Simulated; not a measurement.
# Ge4Ce2Ni2, BLYP: a self-consistent calculation at fixed positions

Program: an electronic-structure code (development build), plane waves with its own PAW datasets. The cell matches entry 1528026 of the Crystallography Open Database, at 1.028 times its volume per atom.

## Input

Lengths are in Å, energies in eV and positions fractional. Keys for the starting density, mixing and convergence are left out.

```yaml
crystal:
  lattice:
    - [4.278062, 0.0, 0.0]
    - [2.139031, -8.454098, 0.0]
    - [0.0, 0.0, -4.239007]
  atoms:
    - { symbol: Ge, position: [0.4572, 0.0856, 0.75] }
    - { symbol: Ge, position: [0.5428, 0.9144, 0.25] }
    - { symbol: Ce, position: [0.1087, 0.7826, 0.75] }
    - { symbol: Ce, position: [0.8913, 0.2174, 0.25] }
    - { symbol: Ge, position: [0.7483, 0.5034, 0.75] }
    - { symbol: Ge, position: [0.2517, 0.4966, 0.25] }
    - { symbol: Ni, position: [0.3179, 0.3642, 0.75] }
    - { symbol: Ni, position: [0.6821, 0.6358, 0.25] }
kpoints:
  mp_grid: { grid: [4, 2, 4], shift: [0.0, 0.0, 0.5] }
magnetization:
  spin_polarized: false
scf:
  occupations: { method: fermi_dirac }
  lower_state_search: "off"
hamiltonian:
  pseudopotentials: { kind: paw }
  xc: blyp
basis:
  ecutwfc: 420
```

## Result

- Free energy: -42111.8232 eV per cell, -5263.9779 eV per atom (its zero depends on the PAW datasets)
- Energy extrapolated to zero smearing: -42111.6037 eV per cell
- Valence electrons: 116
- k-points at the start of the run: 12
- Spin: not polarised

Electrons near each atom are the smooth valence density's integral over a sphere (radii in Å: Ge 1.40, Ce 1.40, Ni 1.38). The spheres may overlap, only waves up to 11 Å⁻¹ are summed, and the values aren't ionic charges.

| Atom | Electrons |
|---|---|
| Ge 1 | 13.15 |
| Ge 2 | 13.15 |
| Ce 3 | 9.35 |
| Ce 4 | 9.35 |
| Ge 5 | 13.22 |
| Ge 6 | 13.22 |
| Ni 7 | 18.01 |
| Ni 8 | 18.01 |

Long-wave Fourier components of the smooth valence density, as its integral over the cell times exp(-iG·r), in electrons:

| h k l | d, Å | Re | Im |
|---|---|---|---|
| 0 1 0 | 8.454 | -22.2 | 0.00 |
| 0 2 0 | 4.227 | 16.2 | 0.00 |
| 1 0 0 | 4.147 | -24.0 | 0.00 |
| 1 1 0 | 4.147 | -24.0 | 0.00 |
| 0 1 1 | 3.789 | 21.0 | 0.00 |
| 0 1 -1 | 3.789 | -21.0 | 0.00 |
| 1 2 0 | 3.408 | 8.93 | 0.00 |
| 1 -1 0 | 3.408 | 8.92 | 0.00 |
| 0 2 1 | 2.993 | -12.7 | 0.00 |
| 0 2 -1 | 2.993 | 12.7 | 0.00 |
| 1 0 1 | 2.965 | 16.1 | 0.00 |
| 1 0 -1 | 2.965 | -16.1 | 0.00 |
| 1 1 1 | 2.965 | -16.1 | 0.00 |
| 1 1 -1 | 2.965 | 16.1 | 0.00 |

This state isn't known to be the ground state.
